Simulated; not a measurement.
# O6NbLa3, a composed functional: a self-consistent calculation at fixed positions

Program: an electronic-structure code (development build), plane waves with its own PAW datasets. The cell is a known structure type with other elements put in, then strained and with its atoms displaced. It was generated, and needn't be a real material.

## Input

Lengths are in Å, energies in eV and positions fractional. Keys for the starting density, mixing and convergence are left out.

```yaml
crystal:
  lattice:
    - [3.023536, 3.024335, 4.265832]
    - [3.024958, -3.039742, 4.275733]
    - [3.067, 3.038307, -4.269771]
  atoms:
    - { symbol: O, position: [0.270704, 0.534106, 0.275718] }
    - { symbol: O, position: [0.682019, 0.443428, 0.707705] }
    - { symbol: Nb, position: [0.486484, 0.492932, 0.003498] }
    - { symbol: La, position: [0.983943, 0.50277, 0.498208] }
    - { symbol: La, position: [0.759113, 0.982749, 0.216857] }
    - { symbol: La, position: [0.257748, 0.022235, 0.738292] }
    - { symbol: O, position: [0.258743, 0.947216, 0.196047] }
    - { symbol: O, position: [0.274756, 0.507695, 0.795033] }
    - { symbol: O, position: [0.724579, 0.033184, 0.772002] }
    - { symbol: O, position: [0.774336, 0.421288, 0.159768] }
kpoints:
  mp_grid: { grid: [4, 4, 4], shift: [0.5, 0.5, 0.0] }
magnetization:
  spin_polarized: false
scf:
  occupations: { method: fermi_dirac }
  lower_state_search: "off"
hamiltonian:
  pseudopotentials: { kind: paw }
  xc: { exchange: pbe, correlation: pbe }
basis:
  ecutwfc: 420
```

## Result

- Free energy: -26717.9846 eV per cell, -2671.7985 eV per atom (its zero depends on the PAW datasets)
- Energy extrapolated to zero smearing: -26717.8579 eV per cell
- Valence electrons: 82
- k-points at the start of the run: 32
- Spin: not polarised

Electrons near each atom are the smooth valence density's integral over a sphere (radii in Å: O 0.95, Nb 1.40, La 1.40). The spheres may overlap, only waves up to 11 Å⁻¹ are summed, and the values aren't ionic charges.

| Atom | Electrons |
|---|---|
| O 1 | 5.73 |
| O 2 | 5.69 |
| Nb 3 | 12.77 |
| La 4 | 8.46 |
| La 5 | 8.11 |
| La 6 | 8.12 |
| O 7 | 5.69 |
| O 8 | 5.78 |
| O 9 | 5.72 |
| O 10 | 5.71 |

Long-wave Fourier components of the smooth valence density, as its integral over the cell times exp(-iG·r), in electrons:

| h k l | d, Å | Re | Im |
|---|---|---|---|
| 0 0 1 | 4.968 | 8.19 | 0.67 |
| 0 1 -1 | 4.951 | -6.06 | -0.83 |
| 1 1 0 | 4.949 | 11.2 | 2.42 |
| 1 0 0 | 4.936 | -6.58 | -0.58 |
| 0 1 0 | 4.299 | -12.9 | -2.89 |
| 1 0 1 | 4.297 | -12.8 | -3.79 |
| 1 1 -1 | 4.268 | 14.3 | 2.22 |
| 1 1 1 | 3.046 | 10.2 | 0.16 |
| 0 1 -2 | 3.036 | -11.0 | 2.46 |
| 1 -1 1 | 3.032 | 10.2 | 3.96 |
| 1 0 -1 | 3.030 | -9.19 | 3.38 |
| 1 2 -1 | 3.028 | -11.4 | 1.32 |
| 2 1 0 | 3.020 | -13.2 | -1.27 |
| 1 0 2 | 2.597 | 6.62 | 1.71 |

This state isn't known to be the ground state.
